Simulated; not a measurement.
# F2P2S6, r2SCAN: a self-consistent calculation at fixed positions

Program: an electronic-structure code (development build), plane waves with its own PAW datasets. The cell is a known structure type with other elements put in, at an estimated volume, with no exact symmetry. It was generated, and needn't be a real material.

## Input

Lengths are in Å, energies in eV and positions fractional. Keys for the starting density, mixing and convergence are left out.

```yaml
crystal:
  lattice:
    - [5.36107464, 3.50072781, -0.01394643]
    - [5.28739823, -3.38385153, 0.01434065]
    - [3.63608511, 0.0613372, -5.14177797]
  atoms:
    - { symbol: F, position: [0.237872, 0.76343, 0.002041] }
    - { symbol: F, position: [0.753238, 0.253522, 0.99878] }
    - { symbol: P, position: [0.154616, 0.161471, 0.415262] }
    - { symbol: P, position: [0.846172, 0.851338, 0.574121] }
    - { symbol: S, position: [0.783592, 0.227758, 0.488048] }
    - { symbol: S, position: [0.223135, 0.765108, 0.503388] }
    - { symbol: S, position: [0.205835, 0.191636, 0.672652] }
    - { symbol: S, position: [0.80594, 0.793417, 0.331605] }
    - { symbol: S, position: [0.322092, 0.321125, 0.060514] }
    - { symbol: S, position: [0.676502, 0.682189, 0.942435] }
kpoints:
  mp_grid: { grid: [4, 4, 4], shift: [0.5, 0.5, 0.0] }
magnetization:
  spin_polarized: false
scf:
  occupations: { method: fermi_dirac }
  lower_state_search: "off"
hamiltonian:
  pseudopotentials: { kind: paw }
  xc: r2scan
basis:
  ecutwfc: 500
```

## Result

- Free energy: -8566.3087 eV per cell, -856.6309 eV per atom (its zero depends on the PAW datasets)
- Energy extrapolated to zero smearing: -8566.1676 eV per cell
- Valence electrons: 60
- k-points at the start of the run: 32
- Spin: not polarised

Electrons near each atom are the smooth valence density's integral over a sphere (radii in Å: F 0.96, P 1.39, S 1.32). The spheres may overlap, only waves up to 11 Å⁻¹ are summed, and the values aren't ionic charges.

| Atom | Electrons |
|---|---|
| F 1 | 6.55 |
| F 2 | 6.55 |
| P 3 | 5.98 |
| P 4 | 6.01 |
| S 5 | 5.54 |
| S 6 | 5.43 |
| S 7 | 5.38 |
| S 8 | 5.44 |
| S 9 | 5.40 |
| S 10 | 5.28 |

Long-wave Fourier components of the smooth valence density, as its integral over the cell times exp(-iG·r), in electrons:

| h k l | d, Å | Re | Im |
|---|---|---|---|
| 1 0 0 | 5.431 | 5.19 | -0.16 |
| 0 1 0 | 5.363 | 4.46 | 0.01 |
| 0 0 1 | 5.142 | 2.25 | -0.51 |
| 1 1 1 | 5.058 | 8.80 | -0.57 |
| 1 0 1 | 4.691 | -6.74 | -0.42 |
| 0 1 1 | 4.601 | -6.68 | 0.19 |
| 1 1 0 | 4.347 | 6.95 | -0.22 |
| 1 -1 0 | 3.442 | -0.90 | -0.94 |
| 0 1 -1 | 3.195 | -6.28 | -0.31 |
| 1 0 -1 | 3.194 | -6.91 | 0.19 |
| 2 1 1 | 3.182 | 7.02 | -0.05 |
| 1 1 2 | 3.148 | 18.5 | 0.02 |
| 1 2 1 | 3.127 | 7.24 | -0.35 |
| 2 0 1 | 2.877 | -3.57 | -0.99 |

This state isn't known to be the ground state.
